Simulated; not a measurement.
# Se4Sr2Co, PBE with spin-orbit coupling: a self-consistent calculation at fixed positions

Program: an electronic-structure code (development build), plane waves with its own PAW datasets. The cell is a known structure type with other elements put in, at an estimated volume. It was generated, and needn't be a real material.

## Input

Lengths are in Å, energies in eV and positions fractional. Keys for the starting density, mixing and convergence are left out.

```yaml
crystal:
  lattice:
    - [0.0, 4.616477, 0.0]
    - [4.616477, 0.0, 0.0]
    - [2.308238, 2.308238, -7.570383]
  atoms:
    - { symbol: Se, position: [0.0, 0.5, 0.0] }
    - { symbol: Se, position: [0.5, 0.0, 0.0] }
    - { symbol: Sr, position: [0.3538, 0.3538, 0.2924] }
    - { symbol: Sr, position: [0.6462, 0.6462, 0.7076] }
    - { symbol: Co, position: [0.0, 0.0, 0.0], spin: 3, spin_axis: [0.27998, 0.27998, -0.91827] }
    - { symbol: Se, position: [0.1625, 0.1625, 0.675] }
    - { symbol: Se, position: [0.8375, 0.8375, 0.325] }
kpoints:
  mp_grid: { grid: [4, 4, 3], shift: [0.0, 0.0, 0.5] }
magnetization:
  noncollinear: true
  spin_orbit: true
scf:
  occupations: { method: fermi_dirac }
hamiltonian:
  pseudopotentials: { kind: paw_fr }
  xc: pbe
basis:
  ecutwfc: 420
```

## Result

- Free energy: -34100.0620 eV per cell, -4871.4374 eV per atom (its zero depends on the PAW datasets)
- Energy extrapolated to zero smearing: -34099.9657 eV per cell
- Valence electrons: 101
- k-points at the start of the run: 17
- Spin: spinor wavefunctions
- Total spin moment of the cell: about (0.0, 0.0, -1.2) μB

Electrons near each atom are the smooth valence density's integral over a sphere (radii in Å: Se 1.40, Sr 1.40, Co 1.39). The spheres may overlap, only waves up to 11 Å⁻¹ are summed, and the values aren't ionic charges. The spin moments are the program's own, under a smooth weight round each atom that overlaps its neighbours', so an atom can show some of a neighbour's spin and they needn't add up to the total.

| Atom | Electrons | Spin moment (x, y, z), μB |
|---|---|---|
| Se 1 | 15.14 | 0.00, 0.00, -0.12 |
| Se 2 | 15.14 | 0.00, 0.00, -0.12 |
| Sr 3 | 8.05 | 0.00, 0.00, -0.01 |
| Sr 4 | 8.05 | 0.00, 0.00, -0.01 |
| Co 5 | 17.07 | 0.01, 0.01, -0.70 |
| Se 6 | 15.05 | 0.00, 0.00, -0.02 |
| Se 7 | 15.05 | 0.00, 0.00, -0.02 |

Long-wave Fourier components of the smooth valence density, as its integral over the cell times exp(-iG·r), in electrons:

| h k l | d, Å | Re | Im |
|---|---|---|---|
| 0 0 1 | 7.570 | 27.8 | 0.00 |
| 0 1 0 | 4.416 | 20.4 | 0.00 |
| 1 0 0 | 4.416 | 20.4 | 0.00 |
| 0 1 1 | 4.416 | 20.4 | 0.00 |
| 1 0 1 | 4.416 | 20.4 | 0.00 |
| 0 0 2 | 3.785 | 13.9 | 0.00 |
| 0 1 -1 | 3.406 | -0.46 | 0.00 |
| 1 0 -1 | 3.406 | -0.46 | 0.00 |
| 0 1 2 | 3.406 | -0.46 | 0.00 |
| 1 0 2 | 3.406 | -0.46 | 0.00 |
| 1 -1 0 | 3.264 | 23.2 | 0.00 |
| 1 1 1 | 3.264 | 23.2 | 0.00 |
| 1 1 0 | 2.998 | -21.6 | 0.00 |
| 1 -1 1 | 2.998 | -21.6 | 0.00 |

This state isn't known to be the ground state.
